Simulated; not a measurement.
# S2F2B2, r2SCANh: a self-consistent calculation at fixed positions

Program: an electronic-structure code (development build), plane waves with its own PAW datasets. The cell is a known structure type with other elements put in, at an estimated volume. It was generated, and needn't be a real material.

## Input

Lengths are in Å, energies in eV and positions fractional. Keys for the starting density, mixing and convergence are left out.

```yaml
crystal:
  lattice:
    - [3.25096, 0.0, 0.0]
    - [0.0, 3.25096, 0.0]
    - [0.0, 0.0, 5.834869]
  atoms:
    - { symbol: S, position: [0.25, 0.25, 0.6461] }
    - { symbol: S, position: [0.75, 0.75, 0.3539] }
    - { symbol: F, position: [0.75, 0.25, 0.0] }
    - { symbol: F, position: [0.25, 0.75, 0.0] }
    - { symbol: B, position: [0.25, 0.25, 0.22887] }
    - { symbol: B, position: [0.75, 0.75, 0.77113] }
kpoints:
  mp_grid: { grid: [4, 4, 2], shift: [0, 0, 0] }
magnetization:
  spin_polarized: false
scf:
  occupations: { method: fermi_dirac, width: 0.0399 }
hamiltonian:
  pseudopotentials: { kind: paw }
  xc: r2scanh
basis:
  ecutwfc: 500
```

## Result

The hybrid ran on the mesh above. Its free energy and density were then corrected to a 6×6×3 mesh, by adding the change that an r2SCAN run showed between the two meshes.

- Free energy: -3732.7928 eV per cell, -622.1321 eV per atom (its zero depends on the PAW datasets)
- Valence electrons: 32
- k-points at the start of the run: 12
- Spin: not polarised

Electrons near each atom are the smooth valence density's integral over a sphere (radii in Å: S 1.32, F 0.96, B 1.15). The spheres may overlap, only waves up to 11 Å⁻¹ are summed, and the values aren't ionic charges.

| Atom | Electrons |
|---|---|
| S 1 | 5.25 |
| S 2 | 5.25 |
| F 3 | 6.72 |
| F 4 | 6.72 |
| B 5 | 2.04 |
| B 6 | 2.04 |

Long-wave Fourier components of the smooth valence density, as its integral over the cell times exp(-iG·r), in electrons:

| h k l | d, Å | Re | Im |
|---|---|---|---|
| 0 0 1 | 5.835 | 7.82 | 0.00 |
| 0 0 2 | 2.917 | 7.33 | 0.00 |
| 0 1 1 | 2.840 | 1.76 | 0.00 |
| 0 1 -1 | 2.840 | -1.76 | 0.00 |
| 1 0 1 | 2.840 | 1.76 | 0.00 |
| 1 0 -1 | 2.840 | -1.76 | 0.00 |
| 1 1 0 | 2.299 | 5.41 | 0.00 |
| 1 -1 0 | 2.299 | -5.41 | 0.00 |
| 0 1 2 | 2.171 | -2.21 | 0.00 |
| 0 1 -2 | 2.171 | 2.21 | 0.00 |
| 1 0 2 | 2.171 | -2.21 | 0.00 |
| 1 0 -2 | 2.171 | 2.21 | 0.00 |
| 1 1 1 | 2.139 | 9.92 | 0.00 |
| 1 1 -1 | 2.139 | 9.92 | 0.00 |

This state isn't known to be the ground state.
